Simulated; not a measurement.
# O12W2La4Cu2, PBE +U: a self-consistent calculation at fixed positions

Program: an electronic-structure code (development build), plane waves with its own PAW datasets. The cell is a known structure type with other elements put in, at an estimated volume. It was generated, and needn't be a real material.

## Input

Lengths are in Å, energies in eV and positions fractional. Keys for the starting density, mixing and convergence are left out.

```yaml
crystal:
  lattice:
    - [0.0, 3.99035678, 3.99035678]
    - [7.98071355, 0.0, 7.98071355]
    - [3.99035678, 3.99035678, 0.0]
  atoms:
    - { symbol: O, position: [0.75, 0.125, 0.25] }
    - { symbol: O, position: [0.75, 0.625, 0.25] }
    - { symbol: O, position: [0.25, 0.375, 0.25] }
    - { symbol: O, position: [0.25, 0.875, 0.25] }
    - { symbol: O, position: [0.25, 0.375, 0.75] }
    - { symbol: O, position: [0.25, 0.875, 0.75] }
    - { symbol: O, position: [0.75, 0.125, 0.75] }
    - { symbol: O, position: [0.75, 0.625, 0.75] }
    - { symbol: O, position: [0.25, 0.125, 0.75] }
    - { symbol: O, position: [0.25, 0.625, 0.75] }
    - { symbol: O, position: [0.75, 0.375, 0.25] }
    - { symbol: O, position: [0.75, 0.875, 0.25] }
    - { symbol: W, position: [0.0, 0.0, 0.0] }
    - { symbol: W, position: [0.0, 0.5, 0.0] }
    - { symbol: La, position: [0.25, 0.125, 0.25] }
    - { symbol: La, position: [0.25, 0.625, 0.25] }
    - { symbol: La, position: [0.75, 0.375, 0.75] }
    - { symbol: La, position: [0.75, 0.875, 0.75] }
    - { symbol: Cu, position: [0.5, 0.25, 0.5] }
    - { symbol: Cu, position: [0.5, 0.75, 0.5] }
kpoints:
  mp_grid: { grid: [4, 2, 4], shift: [0.0, 0.5, 0.0] }
magnetization:
  spin_polarized: true
scf:
  occupations: { method: cold, width: 0.0307 }
hamiltonian:
  pseudopotentials: { kind: paw }
  xc: pbe
  hubbard:
    projectors: all-electron-ortho-atomic
    sites:
      - { species: Cu, l: d, u_eff: 3.63 }
      - { species: W, l: d, u_eff: 2.03 }
basis:
  ecutwfc: 420
```

## Result

- Free energy: -65838.3383 eV per cell, -3291.9169 eV per atom (its zero depends on the PAW datasets)
- Energy extrapolated to zero smearing: -65838.3383 eV per cell
- Valence electrons: 182
- k-points at the start of the run: 16 (the crystal's symmetry wasn't imposed)
- Spin: collinear
- Total spin moment of the cell: about 2.0 μB

Electrons near each atom are the smooth valence density's integral over a sphere (radii in Å: O 0.95, W 1.40, La 1.40, Cu 1.40). The spheres may overlap, only waves up to 11 Å⁻¹ are summed, and the values aren't ionic charges. The spin moments are the program's own, from other spheres that don't overlap.

| Atom | Electrons | Spin moment, μB |
|---|---|---|
| O 1 | 5.71 | 0.01 |
| O 2 | 5.71 | 0.01 |
| O 3 | 5.71 | 0.01 |
| O 4 | 5.71 | 0.01 |
| O 5 | 5.71 | 0.01 |
| O 6 | 5.71 | 0.01 |
| O 7 | 5.71 | 0.01 |
| O 8 | 5.71 | 0.01 |
| O 9 | 5.71 | 0.01 |
| O 10 | 5.71 | 0.01 |
| O 11 | 5.71 | 0.01 |
| O 12 | 5.71 | 0.01 |
| W 13 | 13.05 | 0.39 |
| W 14 | 13.05 | 0.39 |
| La 15 | 8.06 | 0.06 |
| La 16 | 8.06 | 0.06 |
| La 17 | 8.06 | 0.06 |
| La 18 | 8.06 | 0.06 |
| Cu 19 | 19.47 | 0.00 |
| Cu 20 | 19.47 | 0.00 |

Long-wave Fourier components of the smooth valence density, as its integral over the cell times exp(-iG·r), in electrons:

| h k l | d, Å | Re | Im |
|---|---|---|---|
| 0 0 1 | 4.608 | -13.3 | 0.00 |
| 1 0 0 | 4.608 | -13.3 | 0.00 |
| 1 2 1 | 4.608 | -13.3 | 0.00 |
| 0 2 0 | 4.608 | -13.3 | 0.00 |
| 1 0 1 | 3.990 | 48.2 | 0.00 |
| 0 2 1 | 3.990 | 48.2 | 0.00 |
| 1 2 0 | 3.990 | 48.2 | 0.00 |
| 1 0 -1 | 2.822 | 39.1 | 0.00 |
| 1 2 2 | 2.822 | 39.1 | 0.00 |
| 2 2 1 | 2.822 | 39.1 | 0.00 |
| 0 2 -1 | 2.822 | 38.8 | 0.00 |
| 1 -2 0 | 2.822 | 38.8 | 0.00 |
| 1 4 1 | 2.822 | 38.8 | 0.00 |
| 2 2 2 | 2.406 | -15.2 | 0.00 |

This state isn't known to be the ground state.
